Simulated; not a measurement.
# Ba2Si2Zn2, a composed functional: a self-consistent calculation at fixed positions

Program: an electronic-structure code (development build), plane waves with its own PAW datasets. The cell is strained, with displaced atoms. It was generated, and needn't be a real material.

## Input

Lengths are in Å, energies in eV and positions fractional. Keys for the starting density, mixing and convergence are left out.

```yaml
crystal:
  lattice:
    - [2.33365, 3.943762, -0.077144]
    - [-2.165551, 3.84671, -0.204794]
    - [0.28175, -0.359283, 9.838966]
  atoms:
    - { symbol: Ba, position: [0.984056, 0.998984, 0.001672] }
    - { symbol: Ba, position: [0.006484, 0.023478, 0.515752] }
    - { symbol: Si, position: [0.308246, 0.320378, 0.241937] }
    - { symbol: Si, position: [0.659026, 0.719274, 0.790053] }
    - { symbol: Zn, position: [0.328913, 0.270493, 0.71592] }
    - { symbol: Zn, position: [0.69007, 0.684786, 0.260892] }
kpoints:
  mp_grid: { grid: [5, 5, 2], shift: [0.0, 0.0, 0.5] }
magnetization:
  spin_polarized: false
scf:
  occupations: { method: fermi_dirac }
  lower_state_search: "off"
hamiltonian:
  pseudopotentials: { kind: paw }
  xc:
    exchange: { pbe: { weight: 1.0, kappa: 0.541, mu: 0.1349 } }
    correlation: pbe
basis:
  ecutwfc: 420
```

## Result

- Free energy: -19519.2702 eV per cell, -3253.2117 eV per atom (its zero depends on the PAW datasets)
- Energy extrapolated to zero smearing: -19519.2200 eV per cell
- Valence electrons: 52
- k-points at the start of the run: 25
- Spin: not polarised

Electrons near each atom are the smooth valence density's integral over a sphere (radii in Å: Ba 1.40, Si 1.40, Zn 1.40). The spheres may overlap, only waves up to 11 Å⁻¹ are summed, and the values aren't ionic charges.

| Atom | Electrons |
|---|---|
| Ba 1 | 7.37 |
| Ba 2 | 7.36 |
| Si 3 | 3.09 |
| Si 4 | 3.13 |
| Zn 5 | 11.26 |
| Zn 6 | 11.19 |

Long-wave Fourier components of the smooth valence density, as the integral over the cell of the density times exp(-iG·r), in electrons:

| h k l | d, Å | Re | Im |
|---|---|---|---|
| 0 0 1 | 9.807 | -2.11 | 0.44 |
| 0 0 2 | 4.903 | -11.9 | -3.30 |
| 1 0 0 | 3.968 | 0.36 | 0.57 |
| 1 1 0 | 3.884 | -7.30 | -1.50 |
| 0 1 0 | 3.812 | 3.71 | -1.27 |
| 1 1 -1 | 3.707 | 11.1 | 0.83 |
| 1 0 1 | 3.697 | 14.5 | 1.33 |
| 0 1 -1 | 3.662 | -13.8 | -0.91 |
| 1 0 -1 | 3.660 | -12.7 | 2.92 |
| 1 1 1 | 3.523 | -7.61 | -0.10 |
| 0 1 1 | 3.453 | 14.7 | 5.56 |
| 0 0 3 | 3.269 | 6.20 | 2.93 |
| 1 1 -2 | 3.162 | 18.0 | 0.13 |
| 0 1 -2 | 3.145 | 17.9 | 0.32 |

This state isn't known to be the ground state.
